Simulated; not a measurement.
# PdF5ORb2, a composed functional: a self-consistent calculation at fixed positions

Program: an electronic-structure code (development build), plane waves with its own PAW datasets. The cell is a crystal's, with a point defect. It was generated, and needn't be a real material.

## Input

Lengths are in Å, energies in eV and positions fractional. Keys for the starting density, mixing and convergence are left out.

```yaml
crystal:
  lattice:
    - [-0.118533, 4.477878, 4.42217]
    - [4.313074, -0.062195, 4.365833]
    - [4.291629, 4.400096, -0.04075]
  atoms:
    - { symbol: Pd, position: [0.022133, 0.994033, 0.956983] }
    - { symbol: F, position: [0.776914, 0.203947, 0.200224] }
    - { symbol: F, position: [0.175267, 0.783789, 0.239762] }
    - { symbol: F, position: [0.227521, 0.794995, 0.787687] }
    - { symbol: F, position: [0.786137, 0.170229, 0.785319] }
    - { symbol: F, position: [0.219757, 0.213955, 0.79875] }
    - { symbol: O, position: [0.814149, 0.770014, 0.207724] }
    - { symbol: Rb, position: [0.233244, 0.297742, 0.271111] }
    - { symbol: Rb, position: [0.735735, 0.790257, 0.74782] }
kpoints:
  mp_grid: { grid: [4, 4, 4], shift: [0.5, 0.0, 0.5] }
magnetization:
  spin_polarized: false
scf:
  occupations: { method: fermi_dirac, width: 0.0158 }
  lower_state_search: "off"
hamiltonian:
  pseudopotentials: { kind: paw }
  xc: { exchange: { b88: 0.42, rpbe: 0.58 }, correlation: pbe }
total_charge: -1
basis:
  ecutwfc: 420
```

## Result

- Free energy: -18150.9625 eV per cell, -2016.7736 eV per atom (its zero depends on the PAW datasets)
- Energy extrapolated to zero smearing: -18150.9625 eV per cell
- Valence electrons: 78
- k-points at the start of the run: 32
- Spin: not polarised

Electrons near each atom are the smooth valence density's integral over a sphere (radii in Å: Pd 1.40, F 0.96, O 0.95, Rb 1.40). The spheres may overlap, only waves up to 11 Å⁻¹ are summed, and the values aren't ionic charges.

| Atom | Electrons |
|---|---|
| Pd 1 | 19.31 |
| F 2 | 6.71 |
| F 3 | 6.71 |
| F 4 | 7.00 |
| F 5 | 6.77 |
| F 6 | 6.79 |
| O 7 | 5.58 |
| Rb 8 | 7.50 |
| Rb 9 | 7.49 |

Long-wave Fourier components of the smooth valence density, as its integral over the cell times exp(-iG·r), in electrons:

| h k l | d, Å | Re | Im |
|---|---|---|---|
| 1 0 0 | 5.195 | 24.9 | -2.65 |
| 0 1 0 | 5.107 | 25.0 | 0.53 |
| 0 0 1 | 5.075 | 22.2 | 4.60 |
| 1 1 1 | 5.011 | 24.7 | 1.55 |
| 1 0 1 | 4.468 | 15.3 | -0.23 |
| 1 1 0 | 4.413 | 16.4 | 4.10 |
| 0 1 1 | 4.359 | 15.6 | 8.78 |
| 1 -1 0 | 3.171 | 11.3 | 0.09 |
| 2 1 1 | 3.145 | 12.8 | -2.54 |
| 1 0 -1 | 3.136 | 11.4 | -0.34 |
| 0 1 -1 | 3.135 | 12.4 | -8.28 |
| 1 1 2 | 3.072 | 9.36 | -0.36 |
| 1 2 1 | 3.068 | 10.9 | 1.30 |
| 2 0 1 | 2.717 | 6.22 | -2.93 |

This state isn't known to be the ground state.
